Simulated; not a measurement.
# Ge2Zn2C4, r2SCAN: a self-consistent calculation at fixed positions

Program: an electronic-structure code (development build), plane waves with its own PAW datasets. The cell is a known structure type with other elements put in, at an estimated volume. It was generated, and needn't be a real material.

## Input

Lengths are in Å, energies in eV and positions fractional. Keys for the starting density, mixing and convergence are left out.

```yaml
crystal:
  lattice:
    - [0.0, 4.889739, 0.0]
    - [4.889739, 0.0, 0.0]
    - [2.444869, 2.444869, -4.818094]
  atoms:
    - { symbol: Ge, position: [0.5, 0.5, 0.0] }
    - { symbol: Ge, position: [0.25, 0.75, 0.5] }
    - { symbol: Zn, position: [0.0, 0.0, 0.0] }
    - { symbol: Zn, position: [0.75, 0.25, 0.5] }
    - { symbol: C, position: [0.375, 0.389, 0.75] }
    - { symbol: C, position: [0.611, 0.125, 0.25] }
    - { symbol: C, position: [0.875, 0.861, 0.75] }
    - { symbol: C, position: [0.139, 0.625, 0.25] }
kpoints:
  mp_grid: { grid: [4, 4, 4], shift: [0.0, 0.0, 0.0] }
magnetization:
  spin_polarized: false
scf:
  occupations: { method: gaussian, width: 0.0102 }
  lower_state_search: "off"
hamiltonian:
  pseudopotentials: { kind: paw }
  xc: r2scan
basis:
  ecutwfc: 500
```

## Result

- Free energy: -16254.4177 eV per cell, -2031.8022 eV per atom (its zero depends on the PAW datasets)
- Energy extrapolated to zero smearing: -16254.4175 eV per cell
- Valence electrons: 68
- k-points at the start of the run: 13
- Spin: not polarised

Electrons near each atom are the smooth valence density's integral over a sphere (radii in Å: Ge 1.40, Zn 1.40, C 1.06). The spheres may overlap, only waves up to 11 Å⁻¹ are summed, and the values aren't ionic charges.

| Atom | Electrons |
|---|---|
| Ge 1 | 13.26 |
| Ge 2 | 13.26 |
| Zn 3 | 11.41 |
| Zn 4 | 11.41 |
| C 5 | 3.58 |
| C 6 | 3.58 |
| C 7 | 3.58 |
| C 8 | 3.58 |

Long-wave Fourier components of the smooth valence density, as its integral over the cell times exp(-iG·r), in electrons:

| h k l | d, Å | Re | Im |
|---|---|---|---|
| 0 1 0 | 4.361 | -1.85 | 1.85 |
| 0 1 1 | 4.361 | -1.85 | -1.85 |
| 1 0 0 | 4.361 | -1.85 | -1.85 |
| 1 0 1 | 4.361 | -1.85 | 1.85 |
| 1 1 0 | 2.809 | 34.6 | 8.70 |
| 1 1 2 | 2.809 | 34.6 | -8.70 |
| 1 -1 1 | 2.809 | 34.6 | 8.70 |
| 1 -1 -1 | 2.809 | 34.6 | -8.70 |
| 0 1 2 | 2.685 | -0.89 | 0.89 |
| 0 1 -1 | 2.685 | -0.89 | -0.89 |
| 1 0 2 | 2.685 | -0.89 | -0.89 |
| 1 0 -1 | 2.685 | -0.89 | 0.89 |
| 0 2 1 | 2.445 | 24.9 | 0.00 |
| 2 0 1 | 2.445 | 24.9 | 0.00 |

This state isn't known to be the ground state.
